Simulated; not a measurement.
# O12Ti3Hg4, a composed functional: a self-consistent calculation at fixed positions

Program: an electronic-structure code (development build), plane waves with its own PAW datasets. The cell is a crystal's, with a point defect. It was generated, and needn't be a real material.

## Input

Lengths are in Å, energies in eV and positions fractional. Keys for the starting density, mixing and convergence are left out.

```yaml
crystal:
  lattice:
    - [5.582172, 3.240634, -4.550999]
    - [-2.660689, 4.750398, 0.078955]
    - [2.77259, 1.724941, 4.600706]
  atoms:
    - { symbol: O, position: [0.457672, 0.288838, 0.216069] }
    - { symbol: O, position: [0.960298, 0.788418, 0.709719] }
    - { symbol: O, position: [0.251189, 0.916274, 0.01074] }
    - { symbol: O, position: [0.74342, 0.414091, 0.514922] }
    - { symbol: O, position: [0.036666, 0.288553, 0.778122] }
    - { symbol: O, position: [0.551311, 0.795625, 0.297584] }
    - { symbol: O, position: [0.254347, 0.581686, 0.506687] }
    - { symbol: O, position: [0.749762, 0.087721, 0.999098] }
    - { symbol: O, position: [0.044884, 0.210413, 0.281996] }
    - { symbol: O, position: [0.543461, 0.717538, 0.771905] }
    - { symbol: O, position: [0.455475, 0.200538, 0.711575] }
    - { symbol: O, position: [0.962511, 0.711417, 0.218739] }
    - { symbol: Ti, position: [0.995112, 0.991979, 0.992335], spin: 1.0 }
    - { symbol: Ti, position: [0.000455, 0.502155, 0.499483], spin: 1.0 }
    - { symbol: Ti, position: [0.496384, 0.007627, 0.020158], spin: 1.0 }
    - { symbol: Hg, position: [0.245363, 0.51219, 0.998675] }
    - { symbol: Hg, position: [0.743943, 0.003294, 0.509443] }
    - { symbol: Hg, position: [0.245239, 0.994168, 0.500487] }
    - { symbol: Hg, position: [0.757536, 0.517959, 0.016395] }
kpoints:
  mp_grid: { grid: [3, 4, 3], shift: [0.0, 0.0, 0.5] }
magnetization:
  spin_polarized: true
scf:
  occupations: { method: fermi_dirac }
hamiltonian:
  pseudopotentials: { kind: paw }
  xc: { exchange: r2scan, correlation: pbe }
basis:
  ecutwfc: 500
```

## Result

- Free energy: -69633.2774 eV per cell, -3664.9093 eV per atom (its zero depends on the PAW datasets)
- Energy extrapolated to zero smearing: -69633.2109 eV per cell
- Valence electrons: 188
- k-points at the start of the run: 19
- Spin: collinear
- Total spin moment of the cell: about -4.0 μB

Electrons near each atom are the smooth valence density's integral over a sphere (radii in Å: O 0.95, Ti 1.40, Hg 1.40). The spheres may overlap, only waves up to 11 Å⁻¹ are summed, and the values aren't ionic charges. The spin moments are the program's own, from other spheres that don't overlap.

| Atom | Electrons | Spin moment, μB |
|---|---|---|
| O 1 | 5.50 | -0.42 |
| O 2 | 5.70 | -0.02 |
| O 3 | 5.70 | -0.03 |
| O 4 | 5.43 | -0.71 |
| O 5 | 5.70 | -0.07 |
| O 6 | 5.51 | -0.46 |
| O 7 | 5.45 | -0.60 |
| O 8 | 5.68 | -0.04 |
| O 9 | 5.65 | -0.04 |
| O 10 | 5.38 | -0.82 |
| O 11 | 5.43 | -0.74 |
| O 12 | 5.74 | -0.03 |
| Ti 13 | 11.39 | 0.03 |
| Ti 14 | 11.49 | 0.06 |
| Ti 15 | 11.50 | 0.11 |
| Hg 16 | 18.33 | -0.03 |
| Hg 17 | 18.37 | -0.04 |
| Hg 18 | 18.35 | -0.03 |
| Hg 19 | 18.32 | -0.02 |

Long-wave Fourier components of the smooth valence density, as its integral over the cell times exp(-iG·r), in electrons:

| h k l | d, Å | Re | Im |
|---|---|---|---|
| 1 0 0 | 7.898 | 11.8 | 0.13 |
| 0 0 1 | 5.638 | 8.26 | -0.92 |
| 0 1 0 | 5.441 | 10.7 | 3.43 |
| 1 0 1 | 4.594 | -6.74 | 1.20 |
| 1 0 -1 | 4.582 | -6.91 | -1.45 |
| 1 1 0 | 4.489 | -10.5 | 1.43 |
| 1 -1 0 | 4.472 | -10.9 | -1.01 |
| 0 1 1 | 3.993 | -18.5 | 2.72 |
| 2 0 0 | 3.949 | -19.2 | -1.37 |
| 0 1 -1 | 3.842 | -18.3 | 0.57 |
| 1 1 1 | 3.570 | 4.43 | 3.01 |
| 1 -1 -1 | 3.556 | 10.2 | -1.53 |
| 1 1 -1 | 3.456 | 7.44 | -0.63 |
| 1 -1 1 | 3.454 | 4.47 | -0.67 |

This state isn't known to be the ground state.
